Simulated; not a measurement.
# RbHgN3O6, r2SCAN: a self-consistent calculation at fixed positions

Program: an electronic-structure code (development build), plane waves with its own PAW datasets. The cell is strained, with displaced atoms. It was generated, and needn't be a real material.

## Input

Lengths are in Å, energies in eV and positions fractional. Keys for the starting density, mixing and convergence are left out.

```yaml
crystal:
  lattice:
    - [5.570904, 0.090133, -0.003406]
    - [0.090133, 5.55453, -0.007787]
    - [-0.003406, -0.007787, 5.691283]
  atoms:
    - { symbol: Rb, position: [0.989173, 0.997132, 0.001599] }
    - { symbol: Hg, position: [0.506682, 0.527753, 0.493869] }
    - { symbol: "N", position: [0.001988, 0.499445, 0.497702] }
    - { symbol: "N", position: [0.526739, 0.996559, 0.517849] }
    - { symbol: "N", position: [0.504554, 0.496741, 0.002318] }
    - { symbol: O, position: [0.999581, 0.235107, 0.508532] }
    - { symbol: O, position: [0.99659, 0.76388, 0.473093] }
    - { symbol: O, position: [0.510153, 0.001503, 0.234232] }
    - { symbol: O, position: [0.495592, 0.015709, 0.759782] }
    - { symbol: O, position: [0.243518, 0.490681, 0.004104] }
    - { symbol: O, position: [0.773189, 0.501666, 0.996898] }
kpoints:
  mp_grid: { grid: [3, 3, 3], shift: [0.5, 0.0, 0.5] }
magnetization:
  spin_polarized: false
scf:
  occupations: { method: gaussian, width: 0.0381 }
  lower_state_search: "off"
hamiltonian:
  pseudopotentials: { kind: paw }
  xc: r2scan
basis:
  ecutwfc: 500
```

## Result

- Free energy: -21644.4899 eV per cell, -1967.6809 eV per atom (its zero depends on the PAW datasets)
- Energy extrapolated to zero smearing: -21644.4828 eV per cell
- Valence electrons: 80
- k-points at the start of the run: 14
- Spin: not polarised

Electrons near each atom are the smooth valence density's integral over a sphere (radii in Å: Rb 1.40, Hg 1.40, N 1.02, O 0.95). The spheres may overlap, only waves up to 11 Å⁻¹ are summed, and the values aren't ionic charges.

| Atom | Electrons |
|---|---|
| Rb 1 | 7.45 |
| Hg 2 | 18.41 |
| N 3 | 4.76 |
| N 4 | 4.76 |
| N 5 | 4.74 |
| O 6 | 5.45 |
| O 7 | 5.45 |
| O 8 | 5.36 |
| O 9 | 5.57 |
| O 10 | 5.47 |
| O 11 | 5.43 |

Long-wave Fourier components of the smooth valence density, as its integral over the cell times exp(-iG·r), in electrons:

| h k l | d, Å | Re | Im |
|---|---|---|---|
| 0 0 1 | 5.691 | -13.6 | -1.10 |
| 1 0 0 | 5.569 | -13.5 | 2.29 |
| 0 1 0 | 5.552 | -13.3 | 2.24 |
| 1 1 0 | 3.997 | 6.15 | -1.42 |
| 1 0 -1 | 3.983 | 6.85 | -0.56 |
| 0 1 -1 | 3.980 | 5.04 | -3.79 |
| 1 0 1 | 3.978 | 7.26 | -1.30 |
| 0 1 1 | 3.969 | 8.27 | -2.03 |
| 1 -1 0 | 3.870 | 7.17 | 2.56 |
| 1 1 -1 | 3.275 | -2.35 | 3.74 |
| 1 1 1 | 3.267 | -0.21 | 1.86 |
| 1 -1 1 | 3.202 | -1.07 | -3.45 |
| 1 -1 -1 | 3.198 | -1.10 | -1.57 |
| 0 0 2 | 2.846 | 32.3 | 0.73 |

This state isn't known to be the ground state.
